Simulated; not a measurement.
# Pb2Ti2O6, PBE +U: a self-consistent calculation at fixed positions

Program: an electronic-structure code (development build), plane waves with its own PAW datasets. The cell matches entry 2107526 of the Crystallography Open Database, at 1.021 times its volume per atom.

## Input

Lengths are in Å, energies in eV and positions fractional. Keys for the starting density, mixing and convergence are left out.

```yaml
crystal:
  lattice:
    - [7.94243711, 0.0, 0.0]
    - [0.0, 3.97121856, 0.0]
    - [0.0, 0.0, 4.06849755]
  atoms:
    - { symbol: Pb, position: [0.0, 0.0, 0.0] }
    - { symbol: Pb, position: [0.5, 0.0, 0.0] }
    - { symbol: Ti, position: [0.25, 0.5, 0.525] }
    - { symbol: Ti, position: [0.75, 0.5, 0.525] }
    - { symbol: O, position: [0.25, 0.5, 0.072] }
    - { symbol: O, position: [0.75, 0.5, 0.072] }
    - { symbol: O, position: [0.25, 0.0, 0.572] }
    - { symbol: O, position: [0.75, 0.0, 0.572] }
    - { symbol: O, position: [0.0, 0.5, 0.572] }
    - { symbol: O, position: [0.5, 0.5, 0.572] }
kpoints:
  mp_grid: { grid: [3, 5, 5], shift: [0.5, 0.5, 0.0] }
magnetization:
  spin_polarized: true
scf:
  occupations: { method: gaussian, width: 0.0287 }
hamiltonian:
  pseudopotentials: { kind: paw }
  xc: pbe
  hubbard:
    projectors: all-electron-ortho-atomic
    sites: [{ species: Ti, l: d, u_eff: 3.03 }]
basis:
  ecutwfc: 420
```

## Result

- Free energy: -32219.6262 eV per cell, -3221.9626 eV per atom (its zero depends on the PAW datasets)
- Energy extrapolated to zero smearing: -32219.6262 eV per cell
- Valence electrons: 88
- k-points at the start of the run: 18
- Spin: collinear, with every site's spin moment under 0.01 μB

Electrons near each atom are the smooth valence density's integral over a sphere (radii in Å: Pb 1.40, Ti 1.40, O 0.95). The spheres may overlap, only waves up to 11 Å⁻¹ are summed, and the values aren't ionic charges.

| Atom | Electrons |
|---|---|
| Pb 1 | 11.78 |
| Pb 2 | 11.78 |
| Ti 3 | 11.71 |
| Ti 4 | 11.71 |
| O 5 | 5.69 |
| O 6 | 5.69 |
| O 7 | 5.69 |
| O 8 | 5.69 |
| O 9 | 5.69 |
| O 10 | 5.69 |

Long-wave Fourier components of the smooth valence density, as its integral over the cell times exp(-iG·r), in electrons:

| h k l | d, Å | Re | Im |
|---|---|---|---|
| 0 0 1 | 4.069 | -7.39 | 7.15 |
| 0 1 0 | 3.971 | -8.60 | 0.00 |
| 2 0 0 | 3.971 | -8.60 | 0.00 |
| 0 1 1 | 2.842 | 19.7 | 1.69 |
| 0 1 -1 | 2.842 | 19.7 | -1.69 |
| 2 0 1 | 2.842 | 19.7 | 1.69 |
| 2 0 -1 | 2.842 | 19.7 | -1.69 |
| 2 1 0 | 2.808 | 18.7 | 0.00 |
| 2 -1 0 | 2.808 | 18.7 | 0.00 |
| 2 1 1 | 2.311 | 19.3 | -7.85 |
| 2 1 -1 | 2.311 | 19.3 | 7.85 |
| 2 -1 1 | 2.311 | 19.3 | -7.85 |
| 2 -1 -1 | 2.311 | 19.3 | 7.85 |
| 0 0 2 | 2.034 | 29.5 | -17.7 |

This state isn't known to be the ground state.
